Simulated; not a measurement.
# BaMnO3, LC-ωPBE: a self-consistent calculation at fixed positions

Program: an electronic-structure code (development build), plane waves with its own PAW datasets. The cell is a known structure type with other elements put in, at an estimated volume. It was generated, and needn't be a real material.

## Input

Lengths are in Å, energies in eV and positions fractional. Keys for the starting density, mixing and convergence are left out.

```yaml
crystal:
  lattice:
    - [3.95380217, 0.0, 0.0]
    - [0.0, 3.95380217, 0.0]
    - [0.0, 0.0, 3.98605234]
  atoms:
    - { symbol: Ba, position: [0.0, 0.0, 0.0] }
    - { symbol: Mn, position: [0.5, 0.5, 0.522], spin: 4.5 }
    - { symbol: O, position: [0.5, 0.5, 0.979] }
    - { symbol: O, position: [0.5, 0.0, 0.488] }
    - { symbol: O, position: [0.0, 0.5, 0.488] }
kpoints:
  mp_grid: { grid: [2, 2, 2], shift: [0, 0, 0] }
magnetization:
  spin_polarized: true
scf:
  occupations: { method: cold, width: 0.0446 }
hamiltonian:
  pseudopotentials: { kind: paw }
  xc: lc_wpbe
basis:
  ecutwfc: 420
```

## Result

The hybrid ran on the mesh above. Its free energy and density were then corrected to a 5×5×5 mesh, by adding the change that a PBE run showed between the two meshes.

- Free energy: -11554.0860 eV per cell, -2310.8172 eV per atom (its zero depends on the PAW datasets)
- Valence electrons: 43
- k-points at the start of the run: 6
- Spin: collinear
- Total spin moment of the cell: about 3.0 μB

Electrons near each atom are the smooth valence density's integral over a sphere (radii in Å: Ba 1.40, Mn 1.40, O 0.95). The spheres may overlap, only waves up to 11 Å⁻¹ are summed, and the values aren't ionic charges. The spin moments are the program's own, from other spheres that don't overlap.

| Atom | Electrons | Spin moment, μB |
|---|---|---|
| Ba 1 | 7.43 | 0.00 |
| Mn 2 | 15.04 | 2.52 |
| O 3 | 5.70 | 0.03 |
| O 4 | 5.70 | 0.03 |
| O 5 | 5.70 | 0.03 |

Long-wave Fourier components of the smooth valence density, as the integral over the cell of the density times exp(-iG·r), in electrons:

| h k l | d, Å | Re | Im |
|---|---|---|---|
| 0 0 1 | 3.986 | -11.4 | 1.52 |
| 0 1 0 | 3.954 | -11.4 | 0.00 |
| 1 0 0 | 3.954 | -11.4 | 0.00 |
| 0 1 1 | 2.807 | 8.26 | -1.95 |
| 0 1 -1 | 2.807 | 8.26 | 1.95 |
| 1 0 1 | 2.807 | 8.26 | -1.95 |
| 1 0 -1 | 2.807 | 8.26 | 1.95 |
| 1 1 0 | 2.796 | 8.24 | 0.00 |
| 1 -1 0 | 2.796 | 8.24 | 0.00 |
| 1 1 1 | 2.289 | 4.18 | 2.24 |
| 1 1 -1 | 2.289 | 4.18 | -2.24 |
| 1 -1 1 | 2.289 | 4.18 | 2.24 |
| 1 -1 -1 | 2.289 | 4.18 | -2.24 |
| 0 0 2 | 1.993 | 16.8 | -0.26 |

This state isn't known to be the ground state. The atoms' spin moments are those before the correction to the finer mesh.
